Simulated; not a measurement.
# TbHg, PBEsol: a self-consistent calculation at fixed positions

Program: an electronic-structure code (development build), plane waves with its own PAW datasets. The cell is a known structure type with other elements put in, then strained and with its atoms displaced. It was generated, and needn't be a real material.

## Input

Lengths are in Å, energies in eV and positions fractional. Keys for the starting density, mixing and convergence are left out.

```yaml
crystal:
  lattice:
    - [3.683156, -0.003434, 0.003812]
    - [-0.003434, 3.708411, 0.0068]
    - [0.003812, 0.0068, 3.670289]
  atoms:
    - { symbol: Tb, position: [0.466498, 0.521877, 0.514095] }
    - { symbol: Hg, position: [0.997018, 0.004551, 0.02978] }
kpoints:
  mp_grid: { grid: [5, 5, 5], shift: [0.0, 0.0, 0.5] }
magnetization:
  spin_polarized: false
scf:
  occupations: { method: fermi_dirac }
  lower_state_search: "off"
hamiltonian:
  pseudopotentials: { kind: paw }
  xc: pbesol
basis:
  ecutwfc: 420
```

## Result

- Free energy: -23501.5436 eV per cell, -11750.7718 eV per atom (its zero depends on the PAW datasets)
- Energy extrapolated to zero smearing: -23501.1288 eV per cell
- Valence electrons: 39
- k-points at the start of the run: 63
- Spin: not polarised

Electrons near each atom are the smooth valence density's integral over a sphere (radii in Å: Tb 1.40, Hg 1.40). The spheres may overlap, only waves up to 11 Å⁻¹ are summed, and the values aren't ionic charges.

| Atom | Electrons |
|---|---|
| Tb 1 | 16.88 |
| Hg 2 | 18.70 |

Long-wave Fourier components of the smooth valence density, as its integral over the cell times exp(-iG·r), in electrons:

| h k l | d, Å | Re | Im |
|---|---|---|---|
| 0 1 0 | 3.708 | 1.27 | 1.43 |
| 1 0 0 | 3.683 | 1.44 | -2.53 |
| 0 0 1 | 3.670 | 0.94 | -1.52 |
| 1 -1 0 | 2.616 | 20.7 | 4.06 |
| 0 1 1 | 2.614 | 20.8 | -4.67 |
| 1 1 0 | 2.611 | 21.3 | 0.65 |
| 0 1 -1 | 2.604 | 21.1 | 1.22 |
| 1 0 1 | 2.603 | 21.0 | -0.57 |
| 1 0 -1 | 2.597 | 20.5 | 5.26 |
| 1 1 1 | 2.132 | -0.21 | -1.52 |
| 1 -1 -1 | 2.131 | 0.52 | -1.63 |
| 1 -1 1 | 2.129 | 0.15 | -3.35 |
| 1 1 -1 | 2.123 | -0.08 | 0.12 |
| 0 2 0 | 1.854 | 13.4 | -2.27 |

This state isn't known to be the ground state.
